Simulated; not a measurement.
# Sb2Rb2Cl12Zn, r2SCAN: a self-consistent calculation at fixed positions

Program: an electronic-structure code (development build), plane waves with its own PAW datasets. The cell is a crystal's, with a point defect. It was generated, and needn't be a real material.

## Input

Lengths are in Å, energies in eV and positions fractional. Keys for the starting density, mixing and convergence are left out.

```yaml
crystal:
  lattice:
    - [0.012614, 6.379387, -0.020418]
    - [6.168808, -3.177668, -0.27354]
    - [3.119203, 0.04328, -12.056276]
  atoms:
    - { symbol: Sb, position: [0.496553, 0.51842, 0.494561] }
    - { symbol: Sb, position: [0.968518, 0.467006, 0.005813] }
    - { symbol: Rb, position: [0.394604, 0.00827, 0.246719] }
    - { symbol: Rb, position: [0.591954, 0.0096, 0.740122] }
    - { symbol: Cl, position: [0.274655, 0.415636, 0.342993] }
    - { symbol: Cl, position: [0.856117, 0.518792, 0.172149] }
    - { symbol: Cl, position: [0.717772, 0.558649, 0.676219] }
    - { symbol: Cl, position: [0.115989, 0.401696, 0.836531] }
    - { symbol: Cl, position: [0.285684, 0.682964, 0.550346] }
    - { symbol: Cl, position: [0.597063, 0.318954, 0.957082] }
    - { symbol: Cl, position: [0.692627, 0.320704, 0.447594] }
    - { symbol: Cl, position: [0.400244, 0.688953, 0.044318] }
    - { symbol: Cl, position: [0.164252, 0.162667, 0.613062] }
    - { symbol: Cl, position: [0.08417, 0.858627, 0.893575] }
    - { symbol: Cl, position: [0.825697, 0.906035, 0.364453] }
    - { symbol: Cl, position: [0.969706, 0.15359, 0.132277] }
    - { symbol: Zn, position: [0.79855, 0.852963, 0.081144] }
kpoints:
  mp_grid: { grid: [3, 3, 2], shift: [0.5, 0.0, 0.0] }
magnetization:
  spin_polarized: false
scf:
  occupations: { method: methfessel_paxton, width: 0.0107 }
  lower_state_search: "off"
hamiltonian:
  pseudopotentials: { kind: paw }
  xc: r2scan
basis:
  ecutwfc: 500
```

## Result

- Free energy: -35900.9087 eV per cell, -2111.8182 eV per atom (its zero depends on the PAW datasets)
- Energy extrapolated to zero smearing: -35900.9087 eV per cell
- Valence electrons: 144
- k-points at the start of the run: 10
- Spin: not polarised

Electrons near each atom are the smooth valence density's integral over a sphere (radii in Å: Sb 1.40, Rb 1.40, Cl 1.28, Zn 1.40). The spheres may overlap, only waves up to 11 Å⁻¹ are summed, and the values aren't ionic charges.

| Atom | Electrons |
|---|---|
| Sb 1 | 12.99 |
| Sb 2 | 13.34 |
| Rb 3 | 7.44 |
| Rb 4 | 7.43 |
| Cl 5 | 6.22 |
| Cl 6 | 6.32 |
| Cl 7 | 6.13 |
| Cl 8 | 6.21 |
| Cl 9 | 6.24 |
| Cl 10 | 6.29 |
| Cl 11 | 6.21 |
| Cl 12 | 6.26 |
| Cl 13 | 6.21 |
| Cl 14 | 6.23 |
| Cl 15 | 6.17 |
| Cl 16 | 6.41 |
| Zn 17 | 11.14 |

Long-wave Fourier components of the smooth valence density, as its integral over the cell times exp(-iG·r), in electrons:

| h k l | d, Å | Re | Im |
|---|---|---|---|
| 0 0 1 | 11.900 | 10.0 | -7.84 |
| 0 1 1 | 6.048 | 7.42 | 0.93 |
| 0 0 2 | 5.950 | 25.1 | -9.08 |
| 0 1 0 | 5.907 | -20.3 | 1.09 |
| 1 0 0 | 5.618 | 1.15 | 10.2 |
| 1 -1 0 | 5.608 | 4.10 | 6.06 |
| 1 0 1 | 5.392 | 35.3 | 8.28 |
| 1 -1 -1 | 5.359 | -23.3 | 4.80 |
| 0 1 2 | 4.991 | -20.5 | 1.16 |
| 1 -1 1 | 4.829 | -16.4 | -5.71 |
| 1 0 -1 | 4.817 | 22.4 | 12.4 |
| 0 1 -1 | 4.762 | 2.58 | 8.01 |
| 1 0 2 | 4.418 | 8.84 | -0.28 |
| 1 -1 -2 | 4.386 | 1.56 | 7.91 |

This state isn't known to be the ground state.
